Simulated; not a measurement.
# Ba4Fe2Mo2O12, PBE +U: a self-consistent calculation at fixed positions

Program: an electronic-structure code (development build), plane waves with its own PAW datasets. The cell matches entry 1533033 of the Crystallography Open Database, at 0.987 times its volume per atom.

## Input

Lengths are in Å, energies in eV and positions fractional. Keys for the starting density, mixing and convergence are left out.

```yaml
crystal:
  lattice:
    - [0.0, 4.01638099, 4.01638099]
    - [4.01638099, 0.0, 4.01638099]
    - [8.03276197, 8.03276197, 0.0]
  atoms:
    - { symbol: Ba, position: [0.25, 0.25, 0.125] }
    - { symbol: Ba, position: [0.25, 0.25, 0.625] }
    - { symbol: Ba, position: [0.75, 0.75, 0.375] }
    - { symbol: Ba, position: [0.75, 0.75, 0.875] }
    - { symbol: Fe, position: [0.5, 0.5, 0.25], spin: 4.0 }
    - { symbol: Fe, position: [0.5, 0.5, 0.75], spin: 4.0 }
    - { symbol: Mo, position: [0.0, 0.0, 0.0], spin: 2.0 }
    - { symbol: Mo, position: [0.0, 0.0, 0.5], spin: 2.0 }
    - { symbol: O, position: [0.7568, 0.2432, 0.1216] }
    - { symbol: O, position: [0.7568, 0.2432, 0.6216] }
    - { symbol: O, position: [0.2432, 0.7568, 0.1216] }
    - { symbol: O, position: [0.2432, 0.7568, 0.6216] }
    - { symbol: O, position: [0.2432, 0.7568, 0.3784] }
    - { symbol: O, position: [0.2432, 0.7568, 0.8784] }
    - { symbol: O, position: [0.7568, 0.2432, 0.3784] }
    - { symbol: O, position: [0.7568, 0.2432, 0.8784] }
    - { symbol: O, position: [0.2432, 0.2432, 0.3784] }
    - { symbol: O, position: [0.2432, 0.2432, 0.8784] }
    - { symbol: O, position: [0.7568, 0.7568, 0.1216] }
    - { symbol: O, position: [0.7568, 0.7568, 0.6216] }
kpoints:
  mp_grid: { grid: [4, 4, 2], shift: [0.0, 0.0, 0.0] }
magnetization:
  spin_polarized: true
scf:
  occupations: { method: fermi_dirac }
  lower_state_search: full
hamiltonian:
  pseudopotentials: { kind: paw }
  xc: pbe
  hubbard:
    projectors: all-electron-ortho-atomic
    sites:
      - { species: Fe, l: d, u_eff: 5.36 }
      - { species: O, l: p, u_eff: 1.36 }
basis:
  ecutwfc: 420
```

## Result

- Free energy: -49486.5020 eV per cell, -2474.3251 eV per atom (its zero depends on the PAW datasets)
- Energy extrapolated to zero smearing: -49486.5002 eV per cell
- Valence electrons: 172
- k-points at the start of the run: 20 (the crystal's symmetry wasn't imposed)
- Spin: collinear
- Total spin moment of the cell: about 0.0 μB

Electrons near each atom are the smooth valence density's integral over a sphere (radii in Å: Ba 1.40, Fe 1.40, Mo 1.40, O 0.95). The spheres may overlap, only waves up to 11 Å⁻¹ are summed, and the values aren't ionic charges. The spin moments are the program's own, from other spheres that don't overlap.

| Atom | Electrons | Spin moment, μB |
|---|---|---|
| Ba 1 | 7.42 | 0.00 |
| Ba 2 | 7.42 | 0.00 |
| Ba 3 | 7.42 | 0.00 |
| Ba 4 | 7.42 | 0.00 |
| Fe 5 | 15.68 | -3.45 |
| Fe 6 | 15.68 | 3.45 |
| Mo 7 | 13.45 | 0.00 |
| Mo 8 | 13.45 | 0.00 |
| O 9 | 5.74 | -0.03 |
| O 10 | 5.74 | 0.02 |
| O 11 | 5.74 | -0.02 |
| O 12 | 5.74 | 0.02 |
| O 13 | 5.74 | -0.03 |
| O 14 | 5.74 | 0.02 |
| O 15 | 5.74 | -0.02 |
| O 16 | 5.74 | 0.02 |
| O 17 | 5.74 | -0.02 |
| O 18 | 5.74 | 0.03 |
| O 19 | 5.74 | -0.02 |
| O 20 | 5.74 | 0.03 |

Long-wave Fourier components of the smooth valence density, as its integral over the cell times exp(-iG·r), in electrons:

| h k l | d, Å | Re | Im |
|---|---|---|---|
| 1 1 1 | 4.844 | 0.00 | 0.03 |
| 0 1 1 | 4.844 | 0.00 | 0.03 |
| 0 1 0 | 4.638 | -3.53 | 0.00 |
| 1 0 0 | 4.638 | -3.56 | 0.00 |
| 1 1 2 | 4.638 | -3.53 | 0.00 |
| 0 0 2 | 4.638 | -3.51 | 0.00 |
| 1 1 0 | 4.016 | 44.4 | 0.00 |
| 0 1 2 | 4.016 | 44.4 | 0.00 |
| 1 0 2 | 4.016 | 44.4 | 0.00 |
| 0 1 -1 | 3.686 | 0.00 | -0.04 |
| 1 1 3 | 3.686 | 0.00 | -0.04 |
| 1 1 -1 | 3.092 | 0.00 | -0.03 |
| 0 1 3 | 3.092 | 0.00 | -0.03 |
| 1 2 2 | 2.840 | 31.0 | 0.00 |

This state isn't known to be the ground state.
